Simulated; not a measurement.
# Te4Be2, PBE: a self-consistent calculation at fixed positions

Program: an electronic-structure code (development build), plane waves with its own PAW datasets. The cell is a known structure type with other elements put in, then strained and with its atoms displaced. It was generated, and needn't be a real material.

## Input

Lengths are in Å, energies in eV and positions fractional. Keys for the starting density, mixing and convergence are left out.

```yaml
crystal:
  lattice:
    - [0.023653, -0.027656, 5.485248]
    - [5.634544, 0.047702, 0.023614]
    - [2.850241, 5.36036, -2.756745]
  atoms:
    - { symbol: Te, position: [0.148322, 0.120767, 0.25306] }
    - { symbol: Te, position: [0.862826, 0.889346, 0.752666] }
    - { symbol: Te, position: [0.344726, 0.303517, 0.798721] }
    - { symbol: Te, position: [0.587915, 0.690091, 0.198079] }
    - { symbol: Be, position: [0.238748, 0.044821, 0.001192] }
    - { symbol: Be, position: [0.750347, 0.005507, 0.968539] }
kpoints:
  mp_grid: { grid: [4, 4, 4], shift: [0.5, 0.0, 0.5] }
magnetization:
  spin_polarized: false
scf:
  occupations: { method: fermi_dirac }
  lower_state_search: "off"
hamiltonian:
  pseudopotentials: { kind: paw }
  xc: pbe
basis:
  ecutwfc: 420
```

## Result

- Free energy: -28100.9553 eV per cell, -4683.4925 eV per atom (its zero depends on the PAW datasets)
- Energy extrapolated to zero smearing: -28100.8704 eV per cell
- Valence electrons: 68
- k-points at the start of the run: 32
- Spin: not polarised

Electrons near each atom are the smooth valence density's integral over a sphere (radii in Å: Te 1.40, Be 1.31). The spheres may overlap, only waves up to 11 Å⁻¹ are summed, and the values aren't ionic charges.

| Atom | Electrons |
|---|---|
| Te 1 | 14.11 |
| Te 2 | 14.13 |
| Te 3 | 14.40 |
| Te 4 | 14.15 |
| Be 5 | 3.55 |
| Be 6 | 2.52 |

Long-wave Fourier components of the smooth valence density, as its integral over the cell times exp(-iG·r), in electrons:

| h k l | d, Å | Re | Im |
|---|---|---|---|
| 0 0 1 | 5.322 | 10.9 | 0.34 |
| 0 1 1 | 5.015 | 5.57 | 1.27 |
| 0 1 0 | 4.945 | 12.7 | -1.20 |
| 1 0 -1 | 4.896 | -1.79 | -4.87 |
| 1 0 0 | 4.856 | -2.00 | -4.45 |
| 1 1 0 | 3.947 | -10.2 | -1.99 |
| 1 -1 -1 | 3.913 | 1.36 | -0.52 |
| 1 -1 -2 | 3.182 | -37.9 | -4.03 |
| 1 1 1 | 3.177 | -38.9 | -3.10 |
| 1 1 -1 | 3.163 | 33.8 | 2.16 |
| 1 -1 0 | 3.125 | 36.5 | 3.21 |
| 0 1 2 | 3.025 | 2.95 | 1.66 |
| 1 0 -2 | 2.993 | -8.22 | 0.49 |
| 0 1 -1 | 2.979 | -5.04 | -0.69 |

This state isn't known to be the ground state.
